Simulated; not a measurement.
# Os2P4, a composed functional: a self-consistent calculation at fixed positions

Program: an electronic-structure code (development build), plane waves with its own PAW datasets. The cell is a known structure type with other elements put in, at an estimated volume. It was generated, and needn't be a real material.

## Input

Lengths are in Å, energies in eV and positions fractional. Keys for the starting density, mixing and convergence are left out.

```yaml
crystal:
  lattice:
    - [5.206088, 0.0, 0.0]
    - [0.0, 5.99419, 0.0]
    - [0.0, 0.0, 2.92094]
  atoms:
    - { symbol: Os, position: [0.0, 0.0, 0.0] }
    - { symbol: Os, position: [0.5, 0.5, 0.5] }
    - { symbol: P, position: [0.1617, 0.3727, 0.0] }
    - { symbol: P, position: [0.8383, 0.6273, 0.0] }
    - { symbol: P, position: [0.6617, 0.1273, 0.5] }
    - { symbol: P, position: [0.3383, 0.8727, 0.5] }
kpoints:
  mp_grid: { grid: [2, 2, 4], shift: [0, 0, 0] }
magnetization:
  spin_polarized: false
scf:
  occupations: { method: fermi_dirac }
hamiltonian:
  pseudopotentials: { kind: paw }
  xc:
    exchange: hjs_pbesol
    correlation: pbesol
    exx: { coeff: 0.349, omega: 0.205 }
basis:
  ecutwfc: 420
```

## Result

The hybrid ran on the mesh above. Its free energy and density were then corrected to a 4×3×6 mesh, by adding the change that a PBEsol run showed between the two meshes.

- Free energy: -25594.9582 eV per cell, -4265.8264 eV per atom (its zero depends on the PAW datasets)
- Valence electrons: 52
- k-points at the start of the run: 12
- Spin: not polarised

Electrons near each atom are the smooth valence density's integral over a sphere (radii in Å: Os 1.40, P 1.39). The spheres may overlap, only waves up to 11 Å⁻¹ are summed, and the values aren't ionic charges.

| Atom | Electrons |
|---|---|
| Os 1 | 15.26 |
| Os 2 | 15.26 |
| P 3 | 4.91 |
| P 4 | 4.91 |
| P 5 | 4.91 |
| P 6 | 4.91 |

Long-wave Fourier components of the smooth valence density, as its integral over the cell times exp(-iG·r), in electrons:

| h k l | d, Å | Re | Im |
|---|---|---|---|
| 1 1 0 | 3.931 | 18.8 | 0.00 |
| 1 -1 0 | 3.931 | 18.8 | 0.00 |
| 0 2 0 | 2.997 | 17.8 | 0.00 |
| 0 1 1 | 2.626 | 12.2 | 0.00 |
| 0 1 -1 | 2.626 | 12.2 | 0.00 |
| 2 0 0 | 2.603 | 13.2 | 0.00 |
| 1 2 0 | 2.597 | 3.78 | 0.00 |
| 1 -2 0 | 2.597 | -3.78 | 0.00 |
| 1 0 1 | 2.547 | 17.5 | 0.00 |
| 1 0 -1 | 2.547 | 17.5 | 0.00 |
| 2 1 0 | 2.388 | -2.26 | 0.00 |
| 2 -1 0 | 2.388 | 2.26 | 0.00 |
| 1 1 1 | 2.345 | -1.96 | 0.00 |
| 1 1 -1 | 2.345 | -1.96 | 0.00 |

This state isn't known to be the ground state.
